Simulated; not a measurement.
# Np2Fe4, a composed functional: a self-consistent calculation at fixed positions

Program: an electronic-structure code (development build), plane waves with its own PAW datasets. The cell matches entry 1522347 of the Crystallography Open Database, at 1.047 times its volume per atom.

## Input

Lengths are in Å, energies in eV and positions fractional. Keys for the starting density, mixing and convergence are left out.

```yaml
crystal:
  lattice:
    - [0.0, 3.627232, 3.627232]
    - [3.627232, 0.0, 3.627232]
    - [3.627232, 3.627232, 0.0]
  atoms:
    - { symbol: Np, position: [0.0, 0.0, 0.0] }
    - { symbol: Np, position: [0.25, 0.25, 0.25] }
    - { symbol: Fe, position: [0.625, 0.625, 0.625] }
    - { symbol: Fe, position: [0.125, 0.625, 0.625] }
    - { symbol: Fe, position: [0.625, 0.625, 0.125] }
    - { symbol: Fe, position: [0.625, 0.125, 0.625] }
kpoints:
  mp_grid: { grid: [3, 3, 3], shift: [0, 0, 0] }
magnetization:
  spin_polarized: false
scf:
  occupations: { method: fermi_dirac }
hamiltonian:
  pseudopotentials: { kind: paw }
  xc: { preset: r2scan0, exx: 0.098 }
basis:
  ecutwfc: 500
```

## Result

The hybrid ran on the mesh above. Its free energy and density were then corrected to a 4×4×4 mesh, by adding the change that an r2SCAN run showed between the two meshes.

- Free energy: -47069.4987 eV per cell, -7844.9164 eV per atom (its zero depends on the PAW datasets)
- Valence electrons: 94
- k-points at the start of the run: 4
- Spin: not polarised

Electrons near each atom are the smooth valence density's integral over a sphere (radii in Å: Np 1.40, Fe 1.40). The spheres may overlap, only waves up to 11 Å⁻¹ are summed, and the values aren't ionic charges.

| Atom | Electrons |
|---|---|
| Np 1 | 12.18 |
| Np 2 | 12.18 |
| Fe 3 | 15.88 |
| Fe 4 | 15.88 |
| Fe 5 | 15.88 |
| Fe 6 | 15.88 |

Long-wave Fourier components of the smooth valence density, as the integral over the cell of the density times exp(-iG·r), in electrons:

| h k l | d, Å | Re | Im |
|---|---|---|---|
| 0 0 1 | 4.188 | -9.44 | 9.44 |
| 0 1 0 | 4.188 | -9.44 | 9.44 |
| 1 0 0 | 4.188 | -9.44 | 9.44 |
| 1 1 1 | 4.188 | -9.44 | -9.44 |
| 1 2 1 | 2.565 | 9.75 | 0.00 |
| 2 1 1 | 2.565 | 9.75 | 0.00 |
| 0 1 -1 | 2.565 | 9.75 | 0.00 |
| 1 0 -1 | 2.565 | 9.75 | 0.00 |
| 1 1 2 | 2.565 | 9.75 | 0.00 |
| 1 -1 0 | 2.565 | 9.75 | 0.00 |
| 0 1 2 | 2.187 | 16.3 | 16.3 |
| 0 2 1 | 2.187 | 16.3 | 16.3 |
| 1 0 2 | 2.187 | 16.3 | 16.3 |
| 1 1 -1 | 2.187 | 16.3 | -16.3 |

This state isn't known to be the ground state. Spin polarisation was switched off, and a magnetic state may lie much lower.
